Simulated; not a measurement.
# Ca2Ti2O6, r2SCAN: a self-consistent calculation at fixed positions

Program: an electronic-structure code (development build), plane waves with its own PAW datasets. The cell matches entry 1011210 of the Crystallography Open Database, at 0.990 times its volume per atom.

## Input

Lengths are in Å, energies in eV and positions fractional. Keys for the starting density, mixing and convergence are left out.

```yaml
crystal:
  lattice:
    - [2.64165029, 2.67353743, -3.76367905]
    - [2.64165029, -2.67353743, 0.0]
    - [2.64165029, 2.67353743, 3.76367905]
  atoms:
    - { symbol: Ca, position: [0.25, 0.5, 0.25] }
    - { symbol: Ca, position: [0.75, 0.5, 0.75] }
    - { symbol: Ti, position: [0.25, 0.0, 0.75] }
    - { symbol: Ti, position: [0.75, 0.0, 0.25] }
    - { symbol: O, position: [0.0, 0.0, 0.0] }
    - { symbol: O, position: [0.5, 0.0, 0.5] }
    - { symbol: O, position: [0.0, 0.0, 0.5] }
    - { symbol: O, position: [0.5, 0.0, 0.0] }
    - { symbol: O, position: [0.25, 0.5, 0.75] }
    - { symbol: O, position: [0.75, 0.5, 0.25] }
kpoints:
  mp_grid: { grid: [4, 5, 4], shift: [0.5, 0.5, 0.5] }
magnetization:
  spin_polarized: false
scf:
  occupations: { method: fermi_dirac, width: 0.1282 }
hamiltonian:
  pseudopotentials: { kind: paw }
  xc: r2scan
basis:
  ecutwfc: 500
```

## Result

- Free energy: -12081.4382 eV per cell, -1208.1438 eV per atom (its zero depends on the PAW datasets)
- Energy extrapolated to zero smearing: -12081.4382 eV per cell
- Valence electrons: 80
- k-points at the start of the run: 26
- Spin: not polarised

Electrons near each atom are the smooth valence density's integral over a sphere (radii in Å: Ca 1.40, Ti 1.40, O 0.95). The spheres may overlap, only waves up to 11 Å⁻¹ are summed, and the values aren't ionic charges.

| Atom | Electrons |
|---|---|
| Ca 1 | 8.40 |
| Ca 2 | 8.40 |
| Ti 3 | 12.81 |
| Ti 4 | 12.81 |
| O 5 | 5.85 |
| O 6 | 5.85 |
| O 7 | 5.85 |
| O 8 | 5.85 |
| O 9 | 5.85 |
| O 10 | 5.85 |

Long-wave Fourier components of the smooth valence density, as the integral over the cell of the density times exp(-iG·r), in electrons:

| h k l | d, Å | Re | Im |
|---|---|---|---|
| 1 0 -1 | 3.764 | -13.7 | 0.00 |
| 0 1 0 | 3.758 | 13.7 | 0.00 |
| 1 0 1 | 3.758 | 13.7 | 0.00 |
| 1 -1 1 | 2.674 | 14.7 | 0.00 |
| 0 0 2 | 2.659 | -14.6 | 0.00 |
| 1 -1 -1 | 2.659 | -14.6 | 0.00 |
| 2 0 0 | 2.659 | -14.6 | 0.00 |
| 1 1 -1 | 2.659 | -14.6 | 0.00 |
| 1 1 1 | 2.642 | 14.5 | 0.00 |
| 0 1 -2 | 2.180 | 18.1 | 0.00 |
| 2 -1 0 | 2.180 | 18.1 | 0.00 |
| 0 1 2 | 2.162 | 17.9 | 0.00 |
| 2 1 0 | 2.162 | 17.9 | 0.00 |
| 2 0 -2 | 1.882 | 32.1 | 0.00 |

This state isn't known to be the ground state.
